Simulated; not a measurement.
# C5NH5, a composed functional: a self-consistent calculation at fixed positions

Program: an electronic-structure code (development build), plane waves with its own PAW datasets. The system is an isolated atom, molecule or cluster in a periodic box.

## Input

Lengths are in Å, energies in eV and positions fractional. Keys for the starting density, mixing and convergence are left out.

```yaml
crystal:
  lattice:
    - [13.320912, 0.0, 0.0]
    - [0.0, 11.314183, 0.0]
    - [0.0, 0.0, 14.139322]
  atoms:
    - { symbol: C, position: [0.494699713, 0.495750072, 0.412001271] }
    - { symbol: C, position: [0.430283179, 0.542198275, 0.474693036] }
    - { symbol: C, position: [0.480474905, 0.535889772, 0.56978723] }
    - { symbol: C, position: [0.580236472, 0.4984986, 0.590474581] }
    - { symbol: "N", position: [0.638314022, 0.469495196, 0.511911043] }
    - { symbol: C, position: [0.594832322, 0.467417868, 0.425690408] }
    - { symbol: H, position: [0.462639795, 0.492213351, 0.340750929] }
    - { symbol: H, position: [0.361685978, 0.564958235, 0.472340032] }
    - { symbol: H, position: [0.437650393, 0.574163935, 0.633478441] }
    - { symbol: H, position: [0.605653798, 0.509701742, 0.659249071] }
    - { symbol: H, position: [0.636902902, 0.425836065, 0.367572763] }
kpoints:
  mp_grid: { grid: [1, 1, 1], shift: [0.0, 0.0, 0.0] }
magnetization:
  spin_polarized: true
scf:
  occupations: { method: gaussian, width: 0.1158 }
hamiltonian:
  pseudopotentials: { kind: paw }
  xc: { exchange: { pbe: 0.67, b88: 0.33 }, correlation: pbe }
total_charge: 1
basis:
  ecutwfc: 420
```

## Result

- Free energy: -1710.8519 eV per cell, -155.5320 eV per atom (its zero depends on the PAW datasets)
- Energy extrapolated to zero smearing: -1710.8510 eV per cell
- Valence electrons: 29
- k-points at the start of the run: 1
- Spin: collinear
- Total spin moment of the cell: about -1.0 μB

Electrons near each atom are the smooth valence density's integral over a sphere (radii in Å: C 1.06, N 1.02, H 0.66). The spheres may overlap, only waves up to 11 Å⁻¹ are summed, and the values aren't ionic charges. The spin moments are the program's own, from other spheres that don't overlap.

| Atom | Electrons | Spin moment, μB |
|---|---|---|
| C 1 | 4.78 | -0.02 |
| C 2 | 4.71 | 0.00 |
| C 3 | 4.35 | -0.04 |
| C 4 | 4.63 | -0.02 |
| N 5 | 5.21 | -0.27 |
| C 6 | 4.75 | -0.03 |
| H 7 | 0.86 | 0.00 |
| H 8 | 1.05 | 0.00 |
| H 9 | 0.79 | -0.01 |
| H 10 | 0.92 | 0.00 |
| H 11 | 0.84 | -0.01 |

Long-wave Fourier components of the smooth valence density, as its integral over the cell times exp(-iG·r), in electrons:

| h k l | d, Å | Re | Im |
|---|---|---|---|
| 0 0 1 | 14.139 | -25.0 | -0.45 |
| 1 0 0 | 13.321 | -24.2 | 5.41 |
| 0 1 0 | 11.314 | -27.3 | 0.39 |
| 1 0 1 | 9.696 | 20.3 | -4.24 |
| 1 0 -1 | 9.696 | 21.1 | -5.04 |
| 0 1 1 | 8.834 | 22.5 | 0.05 |
| 0 1 -1 | 8.834 | 24.6 | -0.80 |
| 1 1 0 | 8.623 | 25.0 | -5.90 |
| 1 -1 0 | 8.623 | 20.6 | -4.50 |
| 1 1 1 | 7.362 | -20.1 | 4.42 |
| 1 1 -1 | 7.362 | -22.9 | 5.81 |
| 1 -1 1 | 7.362 | -18.0 | 3.72 |
| 1 -1 -1 | 7.362 | -17.1 | 3.93 |
| 0 0 2 | 7.070 | 15.4 | 0.80 |

This state isn't known to be the ground state.
